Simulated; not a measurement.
# Sb4La4Ca4, a composed functional: a self-consistent calculation at fixed positions

Program: an electronic-structure code (development build), plane waves with its own PAW datasets. The cell is a known structure type with other elements put in, then strained and with its atoms displaced. It was generated, and needn't be a real material.

## Input

Lengths are in Å, energies in eV and positions fractional. Keys for the starting density, mixing and convergence are left out.

```yaml
crystal:
  lattice:
    - [8.433255, 0.011334, -0.03716]
    - [0.006912, 5.066395, -0.037647]
    - [-0.042536, -0.070665, 9.433124]
  atoms:
    - { symbol: Sb, position: [0.276359, 0.284665, 0.372931] }
    - { symbol: Sb, position: [0.222154, 0.693808, 0.887862] }
    - { symbol: Sb, position: [0.793146, 0.247534, 0.113083] }
    - { symbol: Sb, position: [0.722373, 0.710705, 0.587934] }
    - { symbol: La, position: [0.012132, 0.237701, 0.64509] }
    - { symbol: La, position: [0.537241, 0.774896, 0.179661] }
    - { symbol: La, position: [0.509527, 0.292723, 0.843234] }
    - { symbol: La, position: [0.98922, 0.770202, 0.340674] }
    - { symbol: Ca, position: [0.104879, 0.246712, 0.03408] }
    - { symbol: Ca, position: [0.361773, 0.701598, 0.547276] }
    - { symbol: Ca, position: [0.642669, 0.310605, 0.422375] }
    - { symbol: Ca, position: [0.872212, 0.712763, 0.915675] }
kpoints:
  mp_grid: { grid: [2, 4, 2], shift: [0.5, 0.5, 0.5] }
magnetization:
  spin_polarized: false
scf:
  occupations: { method: fermi_dirac }
  lower_state_search: "off"
hamiltonian:
  pseudopotentials: { kind: paw }
  xc:
    exchange: { pbe: { weight: 1.0, kappa: 0.9, mu: 0.2181 } }
    correlation: lyp
basis:
  ecutwfc: 420
```

## Result

- Free energy: -58185.5631 eV per cell, -4848.7969 eV per atom (its zero depends on the PAW datasets)
- Energy extrapolated to zero smearing: -58185.2926 eV per cell
- Valence electrons: 144
- k-points at the start of the run: 8
- Spin: not polarised

Electrons near each atom are the smooth valence density's integral over a sphere (radii in Å: Sb 1.40, La 1.40, Ca 1.40). The spheres may overlap, only waves up to 11 Å⁻¹ are summed, and the values aren't ionic charges.

| Atom | Electrons |
|---|---|
| Sb 1 | 13.24 |
| Sb 2 | 13.26 |
| Sb 3 | 13.30 |
| Sb 4 | 13.30 |
| La 5 | 8.21 |
| La 6 | 8.21 |
| La 7 | 8.18 |
| La 8 | 8.21 |
| Ca 9 | 8.61 |
| Ca 10 | 8.57 |
| Ca 11 | 8.66 |
| Ca 12 | 8.53 |

Long-wave Fourier components of the smooth valence density, as its integral over the cell times exp(-iG·r), in electrons:

| h k l | d, Å | Re | Im |
|---|---|---|---|
| 0 0 1 | 9.432 | -2.09 | -2.89 |
| 1 0 0 | 8.433 | 3.66 | 3.52 |
| 1 0 -1 | 6.315 | 7.64 | -2.45 |
| 1 0 1 | 6.259 | 15.1 | 1.47 |
| 0 1 0 | 5.066 | -16.0 | -0.71 |
| 0 0 2 | 4.716 | 18.2 | 7.44 |
| 0 1 -1 | 4.491 | 20.3 | 1.30 |
| 0 1 1 | 4.436 | -14.1 | -9.46 |
| 1 1 0 | 4.348 | 2.99 | -0.29 |
| 1 -1 0 | 4.338 | 5.70 | 4.65 |
| 2 0 0 | 4.216 | -18.6 | -1.66 |
| 1 0 -2 | 4.132 | -25.4 | 2.83 |
| 1 0 2 | 4.101 | 31.7 | -0.52 |
| 1 1 -1 | 3.975 | 10.9 | 1.36 |

This state isn't known to be the ground state.
